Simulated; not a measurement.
# F6CdSn, r2SCAN: a self-consistent calculation at fixed positions

Program: an electronic-structure code (development build), plane waves with its own PAW datasets. The cell is a slab in vacuum. It was generated, and needn't be a real material.

## Input

Lengths are in Å, energies in eV and positions fractional. Keys for the starting density, mixing and convergence are left out.

```yaml
crystal:
  lattice:
    - [5.466831, 0.0, 0.0]
    - [0.004505, -5.831903, 0.0]
    - [0.0, 0.0, 20.07498048]
  atoms:
    - { symbol: F, position: [0.150868, 0.002707, 0.51717532] }
    - { symbol: F, position: [0.663739, 0.915125, 0.56267993] }
    - { symbol: F, position: [0.757654, 0.203038, 0.42816683] }
    - { symbol: F, position: [0.492638, 0.691796, 0.42341262] }
    - { symbol: F, position: [0.521844, 0.354858, 0.57658738] }
    - { symbol: F, position: [0.938501, 0.504875, 0.48255029] }
    - { symbol: Cd, position: [0.338712, 0.339246, 0.47078755] }
    - { symbol: Sn, position: [0.830671, 0.806765, 0.46231188] }
kpoints:
  mp_grid: { grid: [4, 3, 1], shift: [0.5, 0.0, 0.0] }
magnetization:
  spin_polarized: false
scf:
  occupations: { method: fermi_dirac }
  lower_state_search: "off"
hamiltonian:
  pseudopotentials: { kind: paw }
  xc: r2scan
efield:
  axis: 3
  dipole_correction: true
basis:
  ecutwfc: 500
```

## Result

- Free energy: -19160.4138 eV per cell, -2395.0517 eV per atom (its zero depends on the PAW datasets)
- Energy extrapolated to zero smearing: -19160.3208 eV per cell
- Valence electrons: 76
- k-points at the start of the run: 6
- Spin: not polarised

Electrons near each atom are the smooth valence density's integral over a sphere (radii in Å: F 0.96, Cd 1.40, Sn 1.40). The spheres may overlap, only waves up to 11 Å⁻¹ are summed, and the values aren't ionic charges.

| Atom | Electrons |
|---|---|
| F 1 | 6.58 |
| F 2 | 6.52 |
| F 3 | 6.61 |
| F 4 | 6.67 |
| F 5 | 6.49 |
| F 6 | 6.73 |
| Cd 7 | 18.27 |
| Sn 8 | 12.03 |

Long-wave Fourier components of the smooth valence density, as its integral over the cell times exp(-iG·r), in electrons:

| h k l | d, Å | Re | Im |
|---|---|---|---|
| 0 0 1 | 20.075 | -71.7 | -6.96 |
| 0 0 2 | 10.037 | 59.6 | 13.0 |
| 0 0 3 | 6.692 | -42.7 | -17.4 |
| 0 1 0 | 5.832 | -3.94 | -6.15 |
| 0 1 1 | 5.600 | 4.80 | 8.65 |
| 0 1 -1 | 5.600 | 2.75 | 3.15 |
| 1 0 0 | 5.467 | -10.1 | 5.25 |
| 1 0 1 | 5.275 | 9.00 | -5.22 |
| 1 0 -1 | 5.275 | 7.64 | -2.79 |
| 0 1 2 | 5.043 | -4.83 | -10.6 |
| 0 1 -2 | 5.043 | -1.85 | 0.17 |
| 0 0 4 | 5.019 | 24.4 | 19.9 |
| 1 0 2 | 4.801 | -4.72 | 2.77 |
| 1 0 -2 | 4.801 | -2.52 | -1.56 |

This state isn't known to be the ground state.
